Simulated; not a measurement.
# Cu4Ga4Se8, r2SCAN: a self-consistent calculation at fixed positions

Program: an electronic-structure code (development build), plane waves with its own PAW datasets. The cell is a known structure type with other elements put in, at an estimated volume. It was generated, and needn't be a real material.

## Input

Lengths are in Å, energies in eV and positions fractional. Keys for the starting density, mixing and convergence are left out.

```yaml
crystal:
  lattice:
    - [6.56970702, 0.0, 0.0]
    - [0.0, 7.95353496, 0.0]
    - [0.0, 0.0, 6.34606222]
  atoms:
    - { symbol: Cu, position: [0.4414, 0.1285, 0.5046] }
    - { symbol: Cu, position: [0.5586, 0.8715, 0.0046] }
    - { symbol: Cu, position: [0.0586, 0.6285, 0.0046] }
    - { symbol: Cu, position: [0.9414, 0.3715, 0.5046] }
    - { symbol: Ga, position: [0.0782, 0.1233, 0.0] }
    - { symbol: Ga, position: [0.9218, 0.8767, 0.5] }
    - { symbol: Ga, position: [0.4218, 0.6233, 0.5] }
    - { symbol: Ga, position: [0.5782, 0.3767, 0.0] }
    - { symbol: Se, position: [0.4071, 0.1408, 0.9094] }
    - { symbol: Se, position: [0.5929, 0.8592, 0.4094] }
    - { symbol: Se, position: [0.0929, 0.6408, 0.4094] }
    - { symbol: Se, position: [0.9071, 0.3592, 0.9094] }
    - { symbol: Se, position: [0.4418, 0.6002, 0.8488] }
    - { symbol: Se, position: [0.5582, 0.3998, 0.3488] }
    - { symbol: Se, position: [0.0582, 0.1002, 0.3488] }
    - { symbol: Se, position: [0.9418, 0.8998, 0.8488] }
kpoints:
  mp_grid: { grid: [3, 3, 3], shift: [0.5, 0.5, 0.5] }
magnetization:
  spin_polarized: false
scf:
  occupations: { method: gaussian, width: 0.0328 }
  lower_state_search: "off"
hamiltonian:
  pseudopotentials: { kind: paw }
  xc: r2scan
basis:
  ecutwfc: 500
```

## Result

- Free energy: -85515.8478 eV per cell, -5344.7405 eV per atom (its zero depends on the PAW datasets)
- Energy extrapolated to zero smearing: -85515.8478 eV per cell
- Valence electrons: 256
- k-points at the start of the run: 8
- Spin: not polarised

Electrons near each atom are the smooth valence density's integral over a sphere (radii in Å: Cu 1.40, Ga 1.40, Se 1.40). The spheres may overlap, only waves up to 11 Å⁻¹ are summed, and the values aren't ionic charges.

| Atom | Electrons |
|---|---|
| Cu 1 | 18.34 |
| Cu 2 | 18.34 |
| Cu 3 | 18.34 |
| Cu 4 | 18.34 |
| Ga 5 | 12.73 |
| Ga 6 | 12.73 |
| Ga 7 | 12.73 |
| Ga 8 | 12.73 |
| Se 9 | 15.38 |
| Se 10 | 15.38 |
| Se 11 | 15.38 |
| Se 12 | 15.38 |
| Se 13 | 15.39 |
| Se 14 | 15.39 |
| Se 15 | 15.39 |
| Se 16 | 15.39 |

Long-wave Fourier components of the smooth valence density, as its integral over the cell times exp(-iG·r), in electrons:

| h k l | d, Å | Re | Im |
|---|---|---|---|
| 1 1 0 | 5.065 | -3.81 | 0.00 |
| 1 -1 0 | 5.065 | -3.81 | 0.00 |
| 0 1 1 | 4.960 | -1.98 | 1.54 |
| 0 1 -1 | 4.960 | 1.98 | 1.54 |
| 0 2 0 | 3.977 | 3.63 | 0.00 |
| 1 1 1 | 3.959 | -1.95 | -4.10 |
| 1 1 -1 | 3.959 | 1.95 | -4.10 |
| 1 -1 1 | 3.959 | -1.95 | -4.10 |
| 1 -1 -1 | 3.959 | 1.95 | -4.10 |
| 1 2 0 | 3.402 | -81.7 | 0.00 |
| 1 -2 0 | 3.402 | 81.7 | 0.00 |
| 2 0 0 | 3.285 | 118 | 0.00 |
| 0 0 2 | 3.173 | 101 | 80.5 |
| 2 1 0 | 3.036 | 21.5 | 0.00 |

This state isn't known to be the ground state.
